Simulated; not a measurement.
# SrCoO3, r2SCAN: a self-consistent calculation at fixed positions

Program: an electronic-structure code (development build), plane waves with its own PAW datasets. The cell is disordered. It was generated, and needn't be a real material.

## Input

Lengths are in Å, energies in eV and positions fractional. Keys for the starting density, mixing and convergence are left out.

```yaml
crystal:
  lattice:
    - [4.665839, -0.629483, 0.309281]
    - [0.440191, 4.073482, -1.419616]
    - [-0.097544, 0.715117, 3.044407]
  atoms:
    - { symbol: Sr, position: [0.247988, 0.521898, 0.194556] }
    - { symbol: Co, position: [0.655962, 0.040015, 0.162034] }
    - { symbol: O, position: [0.932656, 0.820318, 0.723826] }
    - { symbol: O, position: [0.753406, 0.503049, 0.879811] }
    - { symbol: O, position: [0.263056, 0.99094, 0.783757] }
kpoints:
  mp_grid: { grid: [4, 4, 6], shift: [0.0, 0.0, 0.5] }
magnetization:
  spin_polarized: false
scf:
  occupations: { method: fermi_dirac, width: 0.0474 }
  lower_state_search: "off"
hamiltonian:
  pseudopotentials: { kind: paw }
  xc: r2scan
basis:
  ecutwfc: 500
```

## Result

- Free energy: -10386.4564 eV per cell, -2077.2913 eV per atom (its zero depends on the PAW datasets)
- Energy extrapolated to zero smearing: -10386.4334 eV per cell
- Valence electrons: 45
- k-points at the start of the run: 48
- Spin: not polarised

Electrons near each atom are the smooth valence density's integral over a sphere (radii in Å: Sr 1.40, Co 1.39, O 0.95). The spheres may overlap, only waves up to 11 Å⁻¹ are summed, and the values aren't ionic charges.

| Atom | Electrons |
|---|---|
| Sr 1 | 8.15 |
| Co 2 | 16.15 |
| O 3 | 5.53 |
| O 4 | 5.52 |
| O 5 | 5.59 |

Long-wave Fourier components of the smooth valence density, as the integral over the cell of the density times exp(-iG·r), in electrons:

| h k l | d, Å | Re | Im |
|---|---|---|---|
| 1 0 0 | 4.713 | -3.68 | 7.54 |
| 0 1 0 | 4.307 | 9.70 | 2.34 |
| 1 -1 0 | 3.255 | -7.74 | 1.39 |
| 0 0 1 | 3.111 | 12.0 | -3.54 |
| 1 1 0 | 3.108 | -3.84 | 12.1 |
| 0 1 -1 | 2.660 | 7.97 | 1.20 |
| 1 0 -1 | 2.599 | -8.21 | -3.11 |
| 1 0 1 | 2.593 | 0.19 | 14.1 |
| 0 1 1 | 2.403 | -2.95 | -5.14 |
| 2 0 0 | 2.357 | -12.3 | -6.69 |
| 1 -1 1 | 2.344 | 12.3 | 11.4 |
| 1 1 -1 | 2.291 | -15.8 | -0.13 |
| 1 -1 -1 | 2.165 | -20.5 | -6.97 |
| 0 2 0 | 2.153 | 16.1 | -2.87 |

This state isn't known to be the ground state. Spin polarisation was switched off, and a magnetic state may lie much lower.
